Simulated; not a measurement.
# As2Mg2CaNa, a composed functional: a self-consistent calculation at fixed positions

Program: an electronic-structure code (development build), plane waves with its own PAW datasets. The cell is a crystal's, with a point defect. It was generated, and needn't be a real material.

## Input

Lengths are in Å, energies in eV and positions fractional. Keys for the starting density, mixing and convergence are left out.

```yaml
crystal:
  lattice:
    - [4.478423, 0.12408, -0.04712]
    - [0.12408, 4.360722, -0.052086]
    - [-0.076061, -0.084078, 7.220736]
  atoms:
    - { symbol: As, position: [0.253409, 0.233083, 0.184847] }
    - { symbol: As, position: [0.76221, 0.759386, 0.772172] }
    - { symbol: Mg, position: [0.750987, 0.246366, 0.011246] }
    - { symbol: Mg, position: [0.231605, 0.802124, 0.997568] }
    - { symbol: Ca, position: [0.235461, 0.266197, 0.6553] }
    - { symbol: Na, position: [0.715369, 0.761435, 0.3761] }
kpoints:
  mp_grid: { grid: [4, 4, 3], shift: [0.0, 0.5, 0.5] }
magnetization:
  spin_polarized: false
scf:
  occupations: { method: fermi_dirac, width: 0.04 }
  lower_state_search: "off"
hamiltonian:
  pseudopotentials: { kind: paw }
  xc: { exchange: r2scan, correlation: pbesol }
basis:
  ecutwfc: 500
```

## Result

- Free energy: -16916.7120 eV per cell, -2819.4520 eV per atom (its zero depends on the PAW datasets)
- Energy extrapolated to zero smearing: -16916.7040 eV per cell
- Valence electrons: 69
- k-points at the start of the run: 24
- Spin: not polarised

Electrons near each atom are the smooth valence density's integral over a sphere (radii in Å: As 1.40, Mg 1.40, Ca 1.40, Na 1.40). The spheres may overlap, only waves up to 11 Å⁻¹ are summed, and the values aren't ionic charges.

| Atom | Electrons |
|---|---|
| As 1 | 14.30 |
| As 2 | 14.19 |
| Mg 3 | 9.06 |
| Mg 4 | 9.18 |
| Ca 5 | 8.37 |
| Na 6 | 8.24 |

Long-wave Fourier components of the smooth valence density, as its integral over the cell times exp(-iG·r), in electrons:

| h k l | d, Å | Re | Im |
|---|---|---|---|
| 0 0 1 | 7.218 | 15.0 | 1.86 |
| 1 0 0 | 4.472 | 0.73 | 0.15 |
| 0 1 0 | 4.355 | 4.71 | 0.03 |
| 1 0 -1 | 3.836 | 12.9 | -7.14 |
| 1 0 1 | 3.768 | -9.35 | -1.65 |
| 0 1 -1 | 3.767 | 15.6 | -3.52 |
| 0 1 1 | 3.692 | -8.91 | -6.21 |
| 0 0 2 | 3.609 | -5.82 | -4.87 |
| 1 1 0 | 3.211 | -19.3 | -1.81 |
| 1 -1 0 | 3.037 | 18.7 | -1.36 |
| 1 1 -1 | 2.968 | 19.1 | 0.14 |
| 1 1 1 | 2.900 | 13.3 | -1.84 |
| 1 0 -2 | 2.837 | 20.0 | 0.86 |
| 0 1 -2 | 2.810 | 23.6 | -1.37 |

This state isn't known to be the ground state.
